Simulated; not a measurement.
# Ge4Ce2, PBE: a self-consistent calculation at fixed positions

Program: an electronic-structure code (development build), plane waves with its own PAW datasets. The cell matches entry 1529991 of the Crystallography Open Database, at 0.996 times its volume per atom.

## Input

Lengths are in Å, energies in eV and positions fractional. Keys for the starting density, mixing and convergence are left out.

```yaml
crystal:
  lattice:
    - [-2.1024882, 2.1024882, 7.08253865]
    - [2.1024882, -2.1024882, 7.08253865]
    - [2.1024882, 2.1024882, -7.08253865]
  atoms:
    - { symbol: Ge, position: [0.415, 0.415, 0.0] }
    - { symbol: Ge, position: [0.165, 0.665, 0.5] }
    - { symbol: Ge, position: [0.335, 0.835, 0.5] }
    - { symbol: Ge, position: [0.585, 0.585, 0.0] }
    - { symbol: Ce, position: [0.0, 0.0, 0.0], spin: 1.0 }
    - { symbol: Ce, position: [0.75, 0.25, 0.5], spin: -1.0 }
kpoints:
  mp_grid: { grid: [5, 5, 6], shift: [0.0, 0.0, 0.0] }
magnetization:
  spin_polarized: true
scf:
  occupations: { method: cold, width: 0.033 }
hamiltonian:
  pseudopotentials: { kind: paw }
  xc: pbe
basis:
  ecutwfc: 420
```

## Result

- Free energy: -30334.1580 eV per cell, -5055.6930 eV per atom (its zero depends on the PAW datasets)
- Energy extrapolated to zero smearing: -30334.1580 eV per cell
- Valence electrons: 80
- k-points at the start of the run: 48
- Spin: collinear
- Total spin moment of the cell: about 1.1 μB

Electrons near each atom are the smooth valence density's integral over a sphere (radii in Å: Ge 1.40, Ce 1.40). The spheres may overlap, only waves up to 11 Å⁻¹ are summed, and the values aren't ionic charges. The spin moments are the program's own, from other spheres that don't overlap.

| Atom | Electrons | Spin moment, μB |
|---|---|---|
| Ge 1 | 13.30 | 0.00 |
| Ge 2 | 13.30 | 0.00 |
| Ge 3 | 13.30 | 0.00 |
| Ge 4 | 13.30 | 0.00 |
| Ce 5 | 9.41 | 0.47 |
| Ce 6 | 9.41 | 0.47 |

Long-wave Fourier components of the smooth valence density, as its integral over the cell times exp(-iG·r), in electrons:

| h k l | d, Å | Re | Im |
|---|---|---|---|
| 0 1 0 | 4.031 | -12.4 | 12.4 |
| 0 1 -1 | 4.031 | -12.4 | -12.4 |
| 1 0 0 | 4.031 | -12.4 | -12.4 |
| 1 0 -1 | 4.031 | -12.4 | 12.4 |
| 2 2 -2 | 3.541 | -11.0 | 0.00 |
| 1 2 -2 | 3.140 | 5.48 | -5.48 |
| 1 2 -1 | 3.140 | 5.48 | 5.48 |
| 2 1 -2 | 3.140 | 5.48 | 5.48 |
| 2 1 -1 | 3.140 | 5.48 | -5.48 |
| 0 2 -1 | 2.742 | 25.3 | 0.00 |
| 1 1 0 | 2.742 | 25.3 | 0.00 |
| 1 1 -2 | 2.742 | 25.3 | 0.00 |
| 2 0 -1 | 2.742 | 25.3 | 0.00 |
| 2 3 -2 | 2.349 | 17.4 | -17.4 |

This state isn't known to be the ground state. An open f shell has many self-consistent states, and a run often ends in a higher one.
